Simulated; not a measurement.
# GeBaAg2Se4, PBE: a self-consistent calculation at fixed positions

Program: an electronic-structure code (development build), plane waves with its own PAW datasets. The cell is strained, with displaced atoms. It was generated, and needn't be a real material.

## Input

Lengths are in Å, energies in eV and positions fractional. Keys for the starting density, mixing and convergence are left out.

```yaml
crystal:
  lattice:
    - [-3.383415, 3.702786, 4.11209]
    - [3.547925, -3.404771, 3.990513]
    - [3.470431, 3.489331, -3.849824]
  atoms:
    - { symbol: Ge, position: [0.509442, 0.512799, 0.014173] }
    - { symbol: Ba, position: [0.005906, 0.030747, 0.02427] }
    - { symbol: Ag, position: [0.703047, 0.222128, 0.487739] }
    - { symbol: Ag, position: [0.289337, 0.788718, 0.485814] }
    - { symbol: Se, position: [0.865114, 0.872689, 0.382477] }
    - { symbol: Se, position: [0.55278, 0.499341, 0.698345] }
    - { symbol: Se, position: [0.132461, 0.533358, 0.029351] }
    - { symbol: Se, position: [0.557433, 0.120093, 0.038903] }
kpoints:
  mp_grid: { grid: [3, 4, 4], shift: [0.0, 0.0, 0.5] }
magnetization:
  spin_polarized: false
scf:
  occupations: { method: fermi_dirac }
  lower_state_search: "off"
hamiltonian:
  pseudopotentials: { kind: paw }
  xc: pbe
basis:
  ecutwfc: 420
```

## Result

- Free energy: -47305.4209 eV per cell, -5913.1776 eV per atom (its zero depends on the PAW datasets)
- Energy extrapolated to zero smearing: -47305.4146 eV per cell
- Valence electrons: 126
- k-points at the start of the run: 24
- Spin: not polarised

Electrons near each atom are the smooth valence density's integral over a sphere (radii in Å: Ge 1.40, Ba 1.40, Ag 1.40, Se 1.40). The spheres may overlap, only waves up to 11 Å⁻¹ are summed, and the values aren't ionic charges.

| Atom | Electrons |
|---|---|
| Ge 1 | 13.28 |
| Ba 2 | 7.37 |
| Ag 3 | 18.23 |
| Ag 4 | 18.04 |
| Se 5 | 15.10 |
| Se 6 | 15.47 |
| Se 7 | 15.13 |
| Se 8 | 15.13 |

Long-wave Fourier components of the smooth valence density, as the integral over the cell of the density times exp(-iG·r), in electrons:

| h k l | d, Å | Re | Im |
|---|---|---|---|
| 1 0 0 | 5.570 | -21.9 | 10.0 |
| 0 1 0 | 5.402 | -6.25 | 2.78 |
| 1 0 -1 | 5.197 | -4.51 | 2.60 |
| 0 1 -1 | 5.183 | -23.6 | 6.29 |
| 0 0 1 | 5.072 | -1.72 | -6.84 |
| 1 -1 0 | 4.962 | -11.2 | -1.76 |
| 1 1 -1 | 4.041 | -42.2 | 0.67 |
| 1 -1 1 | 3.588 | 14.2 | 13.7 |
| 1 -1 -1 | 3.506 | 5.37 | -2.13 |
| 1 1 0 | 3.290 | 36.9 | 25.7 |
| 2 0 -1 | 3.168 | 31.0 | -32.7 |
| 0 2 -1 | 3.099 | 39.9 | -37.3 |
| 1 0 1 | 3.083 | -2.56 | -23.9 |
| 1 1 -2 | 3.045 | 22.3 | 21.0 |

This state isn't known to be the ground state.
